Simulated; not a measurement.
# F12Ag2Au2, r2SCAN: a self-consistent calculation at fixed positions

Program: an electronic-structure code (development build), plane waves with its own PAW datasets. The cell is a known structure type with other elements put in, then strained and with its atoms displaced. It was generated, and needn't be a real material.

## Input

Lengths are in Å, energies in eV and positions fractional. Keys for the starting density, mixing and convergence are left out.

```yaml
crystal:
  lattice:
    - [2.502461, 4.377883, -0.053453]
    - [-5.178501, -0.018606, 0.029561]
    - [-2.397725, -1.373849, 9.861603]
  atoms:
    - { symbol: F, position: [0.373376, 0.947726, 0.137261] }
    - { symbol: F, position: [0.601319, 0.03593, 0.858228] }
    - { symbol: F, position: [0.040351, 0.485725, 0.365652] }
    - { symbol: F, position: [0.95851, 0.52709, 0.642092] }
    - { symbol: Ag, position: [0.489733, 0.494296, 0.497896] }
    - { symbol: F, position: [0.78315, 0.86853, 0.384352] }
    - { symbol: F, position: [0.267478, 0.126164, 0.638581] }
    - { symbol: Ag, position: [0.995618, 0.983571, 0.000777] }
    - { symbol: F, position: [0.462922, 0.211729, 0.362272] }
    - { symbol: F, position: [0.606156, 0.849533, 0.633385] }
    - { symbol: F, position: [0.96926, 0.272582, 0.132868] }
    - { symbol: F, position: [0.0314, 0.731304, 0.864286] }
    - { symbol: F, position: [0.646062, 0.51839, 0.143217] }
    - { symbol: F, position: [0.353572, 0.445094, 0.863435] }
    - { symbol: Au, position: [0.72581, 0.231054, 0.247953] }
    - { symbol: Au, position: [0.309, 0.779563, 0.746799] }
kpoints:
  mp_grid: { grid: [4, 4, 2], shift: [0.0, 0.5, 0.0] }
magnetization:
  spin_polarized: false
scf:
  occupations: { method: fermi_dirac }
  lower_state_search: "off"
hamiltonian:
  pseudopotentials: { kind: paw }
  xc: r2scan
basis:
  ecutwfc: 500
```

## Result

- Free energy: -51234.3112 eV per cell, -3202.1445 eV per atom (its zero depends on the PAW datasets)
- Energy extrapolated to zero smearing: -51234.2962 eV per cell
- Valence electrons: 160
- k-points at the start of the run: 16
- Spin: not polarised

Electrons near each atom are the smooth valence density's integral over a sphere (radii in Å: F 0.96, Ag 1.40, Au 1.40). The spheres may overlap, only waves up to 11 Å⁻¹ are summed, and the values aren't ionic charges.

| Atom | Electrons |
|---|---|
| F 1 | 6.72 |
| F 2 | 6.82 |
| F 3 | 6.74 |
| F 4 | 6.76 |
| Ag 5 | 17.97 |
| F 6 | 6.67 |
| F 7 | 6.73 |
| Ag 8 | 17.83 |
| F 9 | 6.73 |
| F 10 | 6.68 |
| F 11 | 6.80 |
| F 12 | 6.70 |
| F 13 | 6.80 |
| F 14 | 6.69 |
| Au 15 | 19.00 |
| Au 16 | 18.88 |

Long-wave Fourier components of the smooth valence density, as the integral over the cell of the density times exp(-iG·r), in electrons:

| h k l | d, Å | Re | Im |
|---|---|---|---|
| 0 0 1 | 9.835 | -0.95 | 0.51 |
| 0 0 2 | 4.918 | -8.82 | -0.56 |
| 0 1 0 | 4.441 | 4.04 | -0.20 |
| 1 -1 -1 | 4.368 | 1.51 | -1.61 |
| 1 0 0 | 4.322 | -10.3 | 1.82 |
| 0 1 1 | 4.281 | -8.04 | 4.48 |
| 1 -1 0 | 4.248 | -5.61 | -2.17 |
| 1 0 -1 | 4.189 | -6.23 | 2.32 |
| 0 1 -1 | 3.849 | 60.4 | -2.88 |
| 1 -1 -2 | 3.778 | 58.8 | -3.22 |
| 1 0 1 | 3.760 | 55.9 | -4.38 |
| 0 1 2 | 3.556 | -4.67 | -0.03 |
| 1 -1 1 | 3.555 | -6.68 | -1.42 |
| 1 0 -2 | 3.511 | 7.79 | -0.28 |

This state isn't known to be the ground state.
